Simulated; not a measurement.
# KAlSe2Tl8, PBE: a self-consistent calculation at fixed positions

Program: an electronic-structure code (development build), plane waves with its own PAW datasets. The cell is a slab in vacuum. It was generated, and needn't be a real material.

## Input

Lengths are in Å, energies in eV and positions fractional. Keys for the starting density, mixing and convergence are left out.

```yaml
crystal:
  lattice:
    - [6.344172, 0.0, 0.0]
    - [-0.372831, 10.628531, 0.0]
    - [0.0, 0.0, 21.3578244]
  atoms:
    - { symbol: K, position: [0.258024, 0.012422, 0.50704562] }
    - { symbol: Al, position: [0.230839, 0.498047, 0.50848222] }
    - { symbol: Se, position: [0.721034, 0.212102, 0.41393864] }
    - { symbol: Se, position: [0.738586, 0.767669, 0.58354063] }
    - { symbol: Tl, position: [0.763625, 0.017075, 0.43405537] }
    - { symbol: Tl, position: [0.746203, 0.977423, 0.58271009] }
    - { symbol: Tl, position: [0.104355, 0.306279, 0.59194064] }
    - { symbol: Tl, position: [0.591834, 0.317169, 0.49107491] }
    - { symbol: Tl, position: [0.037663, 0.298985, 0.40805936] }
    - { symbol: Tl, position: [0.065732, 0.684318, 0.59168099] }
    - { symbol: Tl, position: [0.108661, 0.688896, 0.41525452] }
    - { symbol: Tl, position: [0.605309, 0.696142, 0.50555623] }
kpoints:
  mp_grid: { grid: [3, 2, 1], shift: [0.5, 0.0, 0.0] }
magnetization:
  spin_polarized: false
scf:
  occupations: { method: fermi_dirac }
hamiltonian:
  pseudopotentials: { kind: paw }
  xc: pbe
basis:
  ecutwfc: 420
efield:
  axis: 3
  dipole_correction: true
```

## Result

- Free energy: -104550.6379 eV per cell, -8712.5532 eV per atom (its zero depends on the PAW datasets)
- Energy extrapolated to zero smearing: -104550.4731 eV per cell
- Valence electrons: 148
- k-points at the start of the run: 4
- Spin: not polarised

Electrons near each atom are the smooth valence density's integral over a sphere (radii in Å: K 1.40, Al 1.40, Se 1.40, Tl 1.40). The spheres may overlap, only waves up to 11 Å⁻¹ are summed, and the values aren't ionic charges.

| Atom | Electrons |
|---|---|
| K 1 | 7.83 |
| Al 2 | 1.83 |
| Se 3 | 16.21 |
| Se 4 | 16.28 |
| Tl 5 | 11.62 |
| Tl 6 | 11.51 |
| Tl 7 | 11.20 |
| Tl 8 | 11.57 |
| Tl 9 | 11.56 |
| Tl 10 | 11.47 |
| Tl 11 | 11.18 |
| Tl 12 | 11.82 |

Long-wave Fourier components of the smooth valence density, as its integral over the cell times exp(-iG·r), in electrons:

| h k l | d, Å | Re | Im |
|---|---|---|---|
| 0 0 1 | 21.358 | -131 | 1.74 |
| 0 0 2 | 10.679 | 85.6 | -2.27 |
| 0 1 0 | 10.629 | 8.79 | -0.12 |
| 0 1 1 | 9.515 | -26.1 | -0.39 |
| 0 1 -1 | 9.515 | 9.94 | -0.05 |
| 0 1 2 | 7.533 | 36.2 | 1.47 |
| 0 1 -2 | 7.533 | -24.2 | 0.53 |
| 0 0 3 | 7.119 | -29.8 | 1.15 |
| 1 0 0 | 6.340 | 17.0 | 33.2 |
| 1 0 1 | 6.078 | -10.7 | -29.2 |
| 1 0 -1 | 6.078 | -12.0 | -30.4 |
| 0 1 3 | 5.915 | -35.8 | -2.56 |
| 0 1 -3 | 5.915 | 30.3 | -0.69 |
| 1 -1 0 | 5.531 | -6.42 | 22.7 |

This state isn't known to be the ground state.
